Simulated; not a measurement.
# LaSn3, ωPBEh: a self-consistent calculation at fixed positions

Program: an electronic-structure code (development build), plane waves with its own PAW datasets. The cell is a known structure type with other elements put in, then strained and with its atoms displaced. It was generated, and needn't be a real material.

## Input

Lengths are in Å, energies in eV and positions fractional. Keys for the starting density, mixing and convergence are left out.

```yaml
crystal:
  lattice:
    - [4.884281, 0.03509, -0.009862]
    - [0.03509, 4.969386, 0.056314]
    - [-0.009862, 0.056314, 5.00101]
  atoms:
    - { symbol: La, position: [0.024978, 0.931805, 0.090938] }
    - { symbol: Sn, position: [0.052113, 0.461468, 0.468245] }
    - { symbol: Sn, position: [0.543317, 0.037242, 0.411052] }
    - { symbol: Sn, position: [0.458296, 0.459198, 0.084608] }
kpoints:
  mp_grid: { grid: [2, 2, 2], shift: [0, 0, 0] }
magnetization:
  spin_polarized: false
scf:
  occupations: { method: fermi_dirac }
hamiltonian:
  pseudopotentials: { kind: paw }
  xc: wpbeh
basis:
  ecutwfc: 420
```

## Result

The hybrid ran on the mesh above. Its free energy and density were then corrected to a 4×4×4 mesh, by adding the change that a PBE run showed between the two meshes.

- Free energy: -24325.7402 eV per cell, -6081.4350 eV per atom (its zero depends on the PAW datasets)
- Valence electrons: 53
- k-points at the start of the run: 8
- Spin: not polarised

Electrons near each atom are the smooth valence density's integral over a sphere (radii in Å: La 1.40, Sn 1.40). The spheres may overlap, only waves up to 11 Å⁻¹ are summed, and the values aren't ionic charges.

| Atom | Electrons |
|---|---|
| La 1 | 8.27 |
| Sn 2 | 12.27 |
| Sn 3 | 12.37 |
| Sn 4 | 12.35 |

Long-wave Fourier components of the smooth valence density, as the integral over the cell of the density times exp(-iG·r), in electrons:

| h k l | d, Å | Re | Im |
|---|---|---|---|
| 0 0 1 | 5.000 | -4.75 | -17.8 |
| 0 1 0 | 4.968 | -4.23 | -5.05 |
| 1 0 0 | 4.884 | -3.89 | -4.59 |
| 0 1 1 | 3.565 | -4.38 | 2.70 |
| 1 1 0 | 3.508 | -4.41 | 11.2 |
| 1 0 -1 | 3.501 | -3.73 | -6.70 |
| 1 0 1 | 3.486 | -5.55 | 2.78 |
| 0 1 -1 | 3.485 | -1.19 | 4.64 |
| 1 -1 0 | 3.458 | -3.66 | 2.65 |
| 1 1 1 | 2.889 | 27.1 | 0.10 |
| 1 -1 -1 | 2.869 | 22.3 | -5.89 |
| 1 1 -1 | 2.854 | 17.4 | 0.45 |
| 1 -1 1 | 2.820 | 21.9 | -5.97 |
| 0 0 2 | 2.500 | 13.6 | 0.28 |

This state isn't known to be the ground state.
